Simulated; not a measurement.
# Si2ThOs2, r2SCAN: a self-consistent calculation at fixed positions

Program: an electronic-structure code (development build), plane waves with its own PAW datasets. The cell is a known structure type with other elements put in, at an estimated volume. It was generated, and needn't be a real material.

## Input

Lengths are in Å, energies in eV and positions fractional. Keys for the starting density, mixing and convergence are left out.

```yaml
crystal:
  lattice:
    - [0.0, 4.260965, 0.0]
    - [4.260965, 0.0, 0.0]
    - [2.130483, 2.130483, -4.971126]
  atoms:
    - { symbol: Si, position: [0.375, 0.375, 0.25] }
    - { symbol: Si, position: [0.625, 0.625, 0.75] }
    - { symbol: Th, position: [0.0, 0.0, 0.0] }
    - { symbol: Os, position: [0.75, 0.25, 0.5] }
    - { symbol: Os, position: [0.25, 0.75, 0.5] }
kpoints:
  mp_grid: { grid: [5, 5, 4], shift: [0.0, 0.0, 0.0] }
magnetization:
  spin_polarized: false
scf:
  occupations: { method: fermi_dirac }
  lower_state_search: "off"
hamiltonian:
  pseudopotentials: { kind: paw }
  xc: r2scan
basis:
  ecutwfc: 500
```

## Result

- Free energy: -37321.9192 eV per cell, -7464.3838 eV per atom (its zero depends on the PAW datasets)
- Energy extrapolated to zero smearing: -37321.8798 eV per cell
- Valence electrons: 52
- k-points at the start of the run: 33
- Spin: not polarised

Electrons near each atom are the smooth valence density's integral over a sphere (radii in Å: Si 1.40, Th 1.40, Os 1.40). The spheres may overlap, only waves up to 11 Å⁻¹ are summed, and the values aren't ionic charges.

| Atom | Electrons |
|---|---|
| Si 1 | 3.90 |
| Si 2 | 3.90 |
| Th 3 | 8.48 |
| Os 4 | 15.03 |
| Os 5 | 15.03 |

Long-wave Fourier components of the smooth valence density, as its integral over the cell times exp(-iG·r), in electrons:

| h k l | d, Å | Re | Im |
|---|---|---|---|
| 0 0 1 | 4.971 | -18.3 | 0.00 |
| 0 1 1 | 3.916 | 3.20 | 0.00 |
| 1 0 1 | 3.916 | 3.20 | 0.00 |
| 0 1 0 | 3.916 | 3.20 | 0.00 |
| 1 0 0 | 3.916 | 3.20 | 0.00 |
| 1 -1 0 | 3.013 | -12.4 | 0.00 |
| 1 1 1 | 3.013 | -12.4 | 0.00 |
| 0 1 2 | 2.616 | 3.66 | 0.00 |
| 1 0 2 | 2.616 | 3.66 | 0.00 |
| 0 1 -1 | 2.616 | 3.66 | 0.00 |
| 1 0 -1 | 2.616 | 3.66 | 0.00 |
| 1 -1 1 | 2.577 | 17.8 | 0.00 |
| 1 -1 -1 | 2.577 | 17.8 | 0.00 |
| 1 1 0 | 2.577 | 17.8 | 0.00 |

This state isn't known to be the ground state.
